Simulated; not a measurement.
# Cu2Se2, r2SCANh: a self-consistent calculation at fixed positions

Program: an electronic-structure code (development build), plane waves with its own PAW datasets. The cell is a known structure type with other elements put in, at an estimated volume. It was generated, and needn't be a real material.

## Input

Lengths are in Å, energies in eV and positions fractional. Keys for the starting density, mixing and convergence are left out.

```yaml
crystal:
  lattice:
    - [1.758881, 3.046467, 0.0]
    - [-1.758881, 3.046467, 0.0]
    - [0.0, 0.0, 6.147929]
  atoms:
    - { symbol: Cu, position: [0.0, 0.0, 0.0], spin: 1.0 }
    - { symbol: Cu, position: [0.0, 0.0, 0.5], spin: 1.0 }
    - { symbol: Se, position: [0.33333, 0.33334, 0.25], spin: 0.0 }
    - { symbol: Se, position: [0.66666, 0.66667, 0.75], spin: 0.0 }
kpoints:
  mp_grid: { grid: [4, 4, 2], shift: [0, 0, 0] }
magnetization:
  spin_polarized: true
scf:
  occupations: { method: fermi_dirac }
hamiltonian:
  pseudopotentials: { kind: paw }
  xc: r2scanh
basis:
  ecutwfc: 500
```

## Result

The hybrid ran on the mesh above. Its free energy and density were then corrected to a 6×6×3 mesh, by adding the change that an r2SCAN run showed between the two meshes.

- Free energy: -24216.3700 eV per cell, -6054.0925 eV per atom (its zero depends on the PAW datasets)
- Valence electrons: 70
- k-points at the start of the run: 8
- Spin: collinear
- Total spin moment of the cell: about -1.0 μB

Electrons near each atom are the smooth valence density's integral over a sphere (radii in Å: Cu 1.40, Se 1.40). The spheres may overlap, only waves up to 11 Å⁻¹ are summed, and the values aren't ionic charges. The spin moments are the program's own, from other spheres that don't overlap.

| Atom | Electrons | Spin moment, μB |
|---|---|---|
| Cu 1 | 18.54 | -0.20 |
| Cu 2 | 18.54 | -0.20 |
| Se 3 | 15.19 | -0.22 |
| Se 4 | 15.19 | -0.22 |

Long-wave Fourier components of the smooth valence density, as its integral over the cell times exp(-iG·r), in electrons:

| h k l | d, Å | Re | Im |
|---|---|---|---|
| 0 0 2 | 3.074 | 7.35 | 0.00 |
| 0 1 0 | 3.046 | 18.4 | 0.00 |
| 1 0 0 | 3.046 | 18.4 | 0.00 |
| 1 1 0 | 3.046 | 18.4 | 0.00 |
| 0 1 1 | 2.730 | -17.7 | 0.00 |
| 0 1 -1 | 2.730 | 17.7 | 0.00 |
| 1 0 1 | 2.730 | -17.7 | 0.00 |
| 1 0 -1 | 2.730 | 17.7 | 0.00 |
| 1 1 1 | 2.730 | 17.7 | 0.00 |
| 1 1 -1 | 2.730 | -17.7 | 0.00 |
| 0 1 2 | 2.164 | 32.6 | 0.00 |
| 0 1 -2 | 2.164 | 32.6 | 0.00 |
| 1 0 2 | 2.164 | 32.6 | 0.00 |
| 1 0 -2 | 2.164 | 32.6 | 0.00 |

This state isn't known to be the ground state.
